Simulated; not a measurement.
# HfCs2Cl6, a composed functional: a self-consistent calculation at fixed positions

Program: an electronic-structure code (development build), plane waves with its own PAW datasets. The cell is a known structure type with other elements put in, then strained and with its atoms displaced. It was generated, and needn't be a real material.

## Input

Lengths are in Å, energies in eV and positions fractional. Keys for the starting density, mixing and convergence are left out.

```yaml
crystal:
  lattice:
    - [-0.003758, 5.341551, 5.321943]
    - [5.343986, -0.005468, 5.323654]
    - [5.337106, 5.336381, 0.001412]
  atoms:
    - { symbol: Hf, position: [0.012092, 0.988945, 0.004351] }
    - { symbol: Cs, position: [0.286758, 0.215243, 0.251133] }
    - { symbol: Cs, position: [0.717307, 0.762907, 0.747962] }
    - { symbol: Cl, position: [0.773358, 0.261698, 0.227711] }
    - { symbol: Cl, position: [0.224358, 0.772591, 0.222634] }
    - { symbol: Cl, position: [0.258279, 0.742322, 0.769515] }
    - { symbol: Cl, position: [0.77547, 0.233848, 0.756011] }
    - { symbol: Cl, position: [0.228727, 0.217239, 0.789619] }
    - { symbol: Cl, position: [0.738138, 0.76669, 0.257861] }
kpoints:
  mp_grid: { grid: [3, 3, 3], shift: [0.5, 0.5, 0.0] }
magnetization:
  spin_polarized: false
scf:
  occupations: { method: fermi_dirac }
  lower_state_search: "off"
hamiltonian:
  pseudopotentials: { kind: paw }
  xc: { exchange: pbe, correlation: pbe }
basis:
  ecutwfc: 420
```

## Result

- Free energy: -33557.6255 eV per cell, -3728.6251 eV per atom (its zero depends on the PAW datasets)
- Energy extrapolated to zero smearing: -33557.6255 eV per cell
- Valence electrons: 86
- k-points at the start of the run: 14
- Spin: not polarised

Electrons near each atom are the smooth valence density's integral over a sphere (radii in Å: Hf 1.40, Cs 1.40, Cl 1.28). The spheres may overlap, only waves up to 11 Å⁻¹ are summed, and the values aren't ionic charges.

| Atom | Electrons |
|---|---|
| Hf 1 | 23.86 |
| Cs 2 | 6.68 |
| Cs 3 | 6.68 |
| Cl 4 | 6.19 |
| Cl 5 | 6.31 |
| Cl 6 | 6.21 |
| Cl 7 | 6.21 |
| Cl 8 | 6.28 |
| Cl 9 | 6.20 |

Long-wave Fourier components of the smooth valence density, as the integral over the cell of the density times exp(-iG·r), in electrons:

| h k l | d, Å | Re | Im |
|---|---|---|---|
| 0 1 0 | 6.166 | 27.5 | 1.74 |
| 1 0 0 | 6.163 | 22.9 | -1.56 |
| 1 1 1 | 6.158 | 27.0 | -0.56 |
| 0 0 1 | 6.156 | 26.8 | -0.71 |
| 0 1 1 | 5.342 | 21.5 | -0.47 |
| 1 0 1 | 5.342 | 22.0 | -4.48 |
| 1 1 0 | 5.322 | 21.7 | -4.08 |
| 1 -1 0 | 3.781 | 18.5 | -2.41 |
| 1 1 2 | 3.774 | 19.4 | -2.15 |
| 1 2 1 | 3.772 | 19.3 | 2.60 |
| 0 1 -1 | 3.770 | 19.4 | 1.28 |
| 2 1 1 | 3.770 | 18.9 | -5.06 |
| 1 0 -1 | 3.769 | 19.3 | -3.02 |
| 0 2 1 | 3.223 | 18.6 | 1.70 |

This state isn't known to be the ground state.
